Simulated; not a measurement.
# PLiS3Zn, r2SCAN: a self-consistent calculation at fixed positions

Program: an electronic-structure code (development build), plane waves with its own PAW datasets. The cell is a crystal's, with a point defect. It was generated, and needn't be a real material.

## Input

Lengths are in Å, energies in eV and positions fractional. Keys for the starting density, mixing and convergence are left out.

```yaml
crystal:
  lattice:
    - [-0.105941, 5.606773, 0.113211]
    - [5.612111, -0.105941, 0.011141]
    - [2.744432, 2.662479, -4.384331]
  atoms:
    - { symbol: P, position: [0.753476, 0.229547, 0.499537] }
    - { symbol: Li, position: [0.504124, 0.497854, 0.006417] }
    - { symbol: S, position: [0.057948, 0.131249, 0.281322] }
    - { symbol: S, position: [0.866559, 0.349666, 0.714891] }
    - { symbol: S, position: [0.647521, 0.585853, 0.279812] }
    - { symbol: Zn, position: [0.013982, 0.995258, 0.992237] }
kpoints:
  mp_grid: { grid: [4, 4, 4], shift: [0.0, 0.5, 0.0] }
magnetization:
  spin_polarized: false
scf:
  occupations: { method: methfessel_paxton, width: 0.011 }
  lower_state_search: "off"
hamiltonian:
  pseudopotentials: { kind: paw }
  xc: r2scan
basis:
  ecutwfc: 500
```

## Result

- Free energy: -7010.1706 eV per cell, -1168.3618 eV per atom (its zero depends on the PAW datasets)
- Energy extrapolated to zero smearing: -7010.1706 eV per cell
- Valence electrons: 38
- k-points at the start of the run: 32
- Spin: not polarised

Electrons near each atom are the smooth valence density's integral over a sphere (radii in Å: P 1.39, Li 1.40, S 1.32, Zn 1.40). The spheres may overlap, only waves up to 11 Å⁻¹ are summed, and the values aren't ionic charges.

| Atom | Electrons |
|---|---|
| P 1 | 5.52 |
| Li 2 | 2.74 |
| S 3 | 5.70 |
| S 4 | 5.61 |
| S 5 | 5.49 |
| Zn 6 | 11.28 |

Long-wave Fourier components of the smooth valence density, as its integral over the cell times exp(-iG·r), in electrons:

| h k l | d, Å | Re | Im |
|---|---|---|---|
| 1 0 0 | 4.826 | 12.2 | 7.70 |
| 0 1 0 | 4.754 | 4.90 | -7.41 |
| 0 1 1 | 4.733 | 10.5 | 3.25 |
| 1 0 1 | 4.655 | 5.54 | -2.94 |
| 0 0 1 | 4.444 | 6.46 | -3.69 |
| 1 -1 0 | 4.040 | 12.1 | -0.14 |
| 1 1 1 | 3.890 | 4.94 | 0.64 |
| 1 -1 -1 | 3.028 | 11.7 | 5.82 |
| 1 1 0 | 2.974 | 13.4 | -7.59 |
| 1 -1 1 | 2.953 | 11.4 | -8.38 |
| 1 1 2 | 2.883 | 10.7 | 7.17 |
| 0 2 1 | 2.804 | 4.75 | 0.01 |
| 2 0 1 | 2.800 | 5.12 | -2.27 |
| 1 0 -1 | 2.663 | 6.29 | -3.22 |

This state isn't known to be the ground state.
